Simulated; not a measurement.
# Ge6PbCo5Ni, PBE: a self-consistent calculation at fixed positions

Program: an electronic-structure code (development build), plane waves with its own PAW datasets. The cell is a crystal's, with a point defect. It was generated, and needn't be a real material.

## Input

Lengths are in Å, energies in eV and positions fractional. Keys for the starting density, mixing and convergence are left out.

```yaml
crystal:
  lattice:
    - [2.770952, 4.418781, -0.007984]
    - [-2.528912, 4.279039, 0.039968]
    - [-0.073978, 0.028489, 7.840524]
  atoms:
    - { symbol: Ge, position: [0.321199, 0.324453, 0.034146] }
    - { symbol: Ge, position: [0.725348, 0.690108, 0.974163] }
    - { symbol: Ge, position: [0.980568, 0.032173, 0.32952] }
    - { symbol: Ge, position: [0.048396, 0.965063, 0.651621] }
    - { symbol: Pb, position: [0.005444, 0.979492, 0.967377] }
    - { symbol: Co, position: [0.523339, 0.500496, 0.247644] }
    - { symbol: Co, position: [0.546111, 0.023762, 0.26349] }
    - { symbol: Co, position: [0.9976, 0.478047, 0.255793] }
    - { symbol: Co, position: [0.000768, 0.525635, 0.749316] }
    - { symbol: Co, position: [0.581637, 0.988212, 0.748052] }
    - { symbol: Ni, position: [0.524849, 0.52178, 0.773014] }
    - { symbol: Ge, position: [0.346043, 0.318619, 0.550519] }
    - { symbol: Ge, position: [0.609121, 0.61553, 0.495571] }
kpoints:
  mp_grid: { grid: [4, 4, 3], shift: [0.0, 0.0, 0.5] }
magnetization:
  spin_polarized: false
scf:
  occupations: { method: fermi_dirac }
  lower_state_search: "off"
hamiltonian:
  pseudopotentials: { kind: paw }
  xc: pbe
basis:
  ecutwfc: 420
```

## Result

- Free energy: -69142.7522 eV per cell, -5318.6732 eV per atom (its zero depends on the PAW datasets)
- Energy extrapolated to zero smearing: -69142.5803 eV per cell
- Valence electrons: 201
- k-points at the start of the run: 26
- Spin: not polarised

Electrons near each atom are the smooth valence density's integral over a sphere (radii in Å: Ge 1.40, Pb 1.40, Co 1.39, Ni 1.38). The spheres may overlap, only waves up to 11 Å⁻¹ are summed, and the values aren't ionic charges.

| Atom | Electrons |
|---|---|
| Ge 1 | 13.27 |
| Ge 2 | 13.62 |
| Ge 3 | 13.14 |
| Ge 4 | 13.20 |
| Pb 5 | 12.33 |
| Co 6 | 17.10 |
| Co 7 | 16.94 |
| Co 8 | 16.90 |
| Co 9 | 17.19 |
| Co 10 | 17.33 |
| Ni 11 | 18.12 |
| Ge 12 | 13.37 |
| Ge 13 | 13.38 |

Long-wave Fourier components of the smooth valence density, as its integral over the cell times exp(-iG·r), in electrons:

| h k l | d, Å | Re | Im |
|---|---|---|---|
| 0 0 1 | 7.839 | -0.90 | 5.64 |
| 1 0 0 | 4.633 | -17.2 | 12.7 |
| 0 1 0 | 4.415 | -20.3 | 0.54 |
| 1 1 0 | 4.344 | -14.0 | 6.81 |
| 1 0 -1 | 4.010 | 4.29 | 3.29 |
| 1 0 1 | 3.968 | 4.55 | 3.88 |
| 0 0 2 | 3.920 | -45.7 | 2.45 |
| 0 1 1 | 3.880 | -15.6 | 3.93 |
| 0 1 -1 | 3.815 | 12.1 | 4.17 |
| 1 1 1 | 3.813 | -13.6 | 4.99 |
| 1 1 -1 | 3.787 | -7.62 | 5.82 |
| 1 0 -2 | 3.011 | 21.1 | -14.9 |
| 1 0 2 | 2.975 | -11.6 | -10.9 |
| 0 1 2 | 2.960 | -2.43 | 2.23 |

This state isn't known to be the ground state.
